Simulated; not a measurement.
# OH2, r2SCAN: a self-consistent calculation at fixed positions

Program: an electronic-structure code (development build), plane waves with its own PAW datasets. The system is an isolated atom, molecule or cluster in a periodic box.

## Input

Lengths are in Å, energies in eV and positions fractional. Keys for the starting density, mixing and convergence are left out.

```yaml
crystal:
  lattice:
    - [9.515561, 0.0, 0.0]
    - [0.0, 10.088288, 0.0]
    - [0.0, 0.0, 9.544745]
  atoms:
    - { symbol: O, position: [0.46193522, 0.474919702, 0.52466176] }
    - { symbol: H, position: [0.47108685, 0.564289506, 0.539477212] }
    - { symbol: H, position: [0.53806478, 0.435710494, 0.460522788] }
kpoints:
  mp_grid: { grid: [1, 1, 1], shift: [0.0, 0.0, 0.0] }
magnetization:
  spin_polarized: false
scf:
  occupations: { method: gaussian, width: 0.0686 }
  lower_state_search: "off"
hamiltonian:
  pseudopotentials: { kind: paw }
  xc: r2scan
basis:
  ecutwfc: 500
```

## Result

- Free energy: -600.1514 eV per cell, -200.0505 eV per atom (its zero depends on the PAW datasets)
- Energy extrapolated to zero smearing: -600.1514 eV per cell
- Valence electrons: 8
- k-points at the start of the run: 1
- Spin: not polarised

Electrons near each atom are the smooth valence density's integral over a sphere (radii in Å: O 0.95, H 0.66). The spheres may overlap, only waves up to 11 Å⁻¹ are summed, and the values aren't ionic charges.

| Atom | Electrons |
|---|---|
| O 1 | 5.98 |
| H 2 | 1.19 |
| H 3 | 0.90 |

Long-wave Fourier components of the smooth valence density, as its integral over the cell times exp(-iG·r), in electrons:

| h k l | d, Å | Re | Im |
|---|---|---|---|
| 0 1 0 | 10.088 | -7.56 | -1.01 |
| 0 0 1 | 9.545 | -7.57 | 0.98 |
| 1 0 0 | 9.516 | -7.47 | -1.48 |
| 0 1 1 | 6.933 | 7.22 | 0.02 |
| 0 1 -1 | 6.933 | 7.09 | 1.90 |
| 1 1 0 | 6.922 | 6.92 | 2.35 |
| 1 -1 0 | 6.922 | 7.22 | 0.47 |
| 1 0 1 | 6.739 | 7.33 | 0.48 |
| 1 0 -1 | 6.739 | 6.82 | 2.33 |
| 1 1 1 | 5.604 | -6.85 | -1.39 |
| 1 1 -1 | 5.604 | -6.25 | -3.08 |
| 1 -1 1 | 5.604 | -7.02 | 0.47 |
| 1 -1 -1 | 5.604 | -6.65 | -1.37 |
| 0 2 0 | 5.044 | 6.39 | 1.81 |

This state isn't known to be the ground state.
